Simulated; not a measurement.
# S4Sr2Ru2, a composed functional: a self-consistent calculation at fixed positions

Program: an electronic-structure code (development build), plane waves with its own PAW datasets. The cell is a known structure type with other elements put in, at an estimated volume. It was generated, and needn't be a real material.

## Input

Lengths are in Å, energies in eV and positions fractional. Keys for the starting density, mixing and convergence are left out.

```yaml
crystal:
  lattice:
    - [4.349667, 0.0, 0.0]
    - [0.0, 4.349667, 0.0]
    - [0.0, 0.0, 8.731736]
  atoms:
    - { symbol: S, position: [0.75, 0.25, 0.5] }
    - { symbol: S, position: [0.25, 0.75, 0.5] }
    - { symbol: S, position: [0.25, 0.25, 0.1528] }
    - { symbol: S, position: [0.75, 0.75, 0.8472] }
    - { symbol: Sr, position: [0.25, 0.25, 0.8048] }
    - { symbol: Sr, position: [0.75, 0.75, 0.1952] }
    - { symbol: Ru, position: [0.25, 0.25, 0.4135] }
    - { symbol: Ru, position: [0.75, 0.75, 0.5865] }
kpoints:
  mp_grid: { grid: [3, 3, 1], shift: [0, 0, 0] }
magnetization:
  spin_polarized: false
scf:
  occupations: { method: fermi_dirac }
hamiltonian:
  pseudopotentials: { kind: paw }
  xc:
    exchange: hjs_pbesol
    correlation: pbesol
    exx: { coeff: 0.19, omega: 0.213 }
basis:
  ecutwfc: 420
```

## Result

The hybrid ran on the mesh above. Its free energy and density were then corrected to a 4×4×2 mesh, by adding the change that a PBEsol run showed between the two meshes.

- Free energy: -22236.7914 eV per cell, -2779.5989 eV per atom (its zero depends on the PAW datasets)
- Valence electrons: 76
- k-points at the start of the run: 3
- Spin: not polarised

Electrons near each atom are the smooth valence density's integral over a sphere (radii in Å: S 1.32, Sr 1.40, Ru 1.40). The spheres may overlap, only waves up to 11 Å⁻¹ are summed, and the values aren't ionic charges.

| Atom | Electrons |
|---|---|
| S 1 | 5.82 |
| S 2 | 5.82 |
| S 3 | 5.43 |
| S 4 | 5.43 |
| Sr 5 | 7.99 |
| Sr 6 | 7.99 |
| Ru 7 | 15.66 |
| Ru 8 | 15.66 |

Long-wave Fourier components of the smooth valence density, as its integral over the cell times exp(-iG·r), in electrons:

| h k l | d, Å | Re | Im |
|---|---|---|---|
| 0 0 1 | 8.732 | -24.2 | 0.00 |
| 0 0 2 | 4.366 | 6.76 | 0.00 |
| 0 1 1 | 3.893 | -7.05 | 0.00 |
| 0 1 -1 | 3.893 | 7.05 | 0.00 |
| 1 0 1 | 3.893 | -7.05 | 0.00 |
| 1 0 -1 | 3.893 | 7.05 | 0.00 |
| 0 1 2 | 3.081 | 18.3 | 0.00 |
| 0 1 -2 | 3.081 | -18.3 | 0.00 |
| 1 0 2 | 3.081 | 18.3 | 0.00 |
| 1 0 -2 | 3.081 | -18.3 | 0.00 |
| 1 1 0 | 3.076 | -29.3 | 0.00 |
| 1 -1 0 | 3.076 | 29.3 | 0.00 |
| 0 0 3 | 2.911 | -16.2 | 0.00 |
| 1 1 1 | 2.901 | 5.36 | 0.00 |

This state isn't known to be the ground state.
